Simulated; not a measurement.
# ErB6, PBE: a self-consistent calculation at fixed positions

Program: an electronic-structure code (development build), plane waves with its own PAW datasets. The cell is strained, with displaced atoms. It was generated, and needn't be a real material.

## Input

Lengths are in Å, energies in eV and positions fractional. Keys for the starting density, mixing and convergence are left out.

```yaml
crystal:
  lattice:
    - [4.112029, 0.010797, -0.039649]
    - [0.010797, 4.107624, -0.063215]
    - [-0.039649, -0.063215, 4.070629]
  atoms:
    - { symbol: Er, position: [0.025838, 0.962525, 0.968522] }
    - { symbol: B, position: [0.531662, 0.477066, 0.245249] }
    - { symbol: B, position: [0.494294, 0.507748, 0.743863] }
    - { symbol: B, position: [0.221905, 0.498764, 0.453482] }
    - { symbol: B, position: [0.74711, 0.499955, 0.515794] }
    - { symbol: B, position: [0.536344, 0.252075, 0.500533] }
    - { symbol: B, position: [0.520085, 0.805655, 0.540005] }
kpoints:
  mp_grid: { grid: [5, 5, 5], shift: [0.0, 0.5, 0.5] }
magnetization:
  spin_polarized: true
scf:
  occupations: { method: fermi_dirac, width: 0.0109 }
hamiltonian:
  pseudopotentials: { kind: paw }
  xc: pbe
basis:
  ecutwfc: 420
```

## Result

- Free energy: -13017.6216 eV per cell, -1859.6602 eV per atom (its zero depends on the PAW datasets)
- Energy extrapolated to zero smearing: -13017.6194 eV per cell
- Valence electrons: 40
- k-points at the start of the run: 63
- Spin: collinear
- Total spin moment of the cell: about 2.3 μB

Electrons near each atom are the smooth valence density's integral over a sphere (radii in Å: Er 1.40, B 1.15). The spheres may overlap, only waves up to 11 Å⁻¹ are summed, and the values aren't ionic charges. The spin moments are the program's own, from other spheres that don't overlap.

| Atom | Electrons | Spin moment, μB |
|---|---|---|
| Er 1 | 19.87 | 2.35 |
| B 2 | 4.32 | 0.00 |
| B 3 | 4.50 | 0.00 |
| B 4 | 3.75 | 0.00 |
| B 5 | 4.84 | 0.00 |
| B 6 | 4.73 | 0.00 |
| B 7 | 3.82 | 0.00 |

Long-wave Fourier components of the smooth valence density, as its integral over the cell times exp(-iG·r), in electrons:

| h k l | d, Å | Re | Im |
|---|---|---|---|
| 1 0 0 | 4.111 | 9.02 | -1.63 |
| 0 1 0 | 4.106 | 9.00 | 3.65 |
| 0 0 1 | 4.069 | 8.66 | 3.51 |
| 0 1 -1 | 2.936 | 17.3 | 0.36 |
| 1 0 -1 | 2.920 | 16.2 | -5.23 |
| 1 1 0 | 2.912 | 16.6 | 1.04 |
| 1 -1 0 | 2.898 | 15.1 | -6.06 |
| 1 0 1 | 2.865 | 16.4 | -0.61 |
| 0 1 1 | 2.847 | 14.5 | 6.46 |
| 1 1 -1 | 2.409 | 11.9 | -1.53 |
| 1 -1 1 | 2.370 | 12.1 | -2.11 |
| 1 -1 -1 | 2.352 | 10.7 | -6.58 |
| 1 1 1 | 2.329 | 12.2 | 3.13 |
| 2 0 0 | 2.056 | 11.2 | -4.38 |

This state isn't known to be the ground state. An open f shell has many self-consistent states, and a run often ends in a higher one.
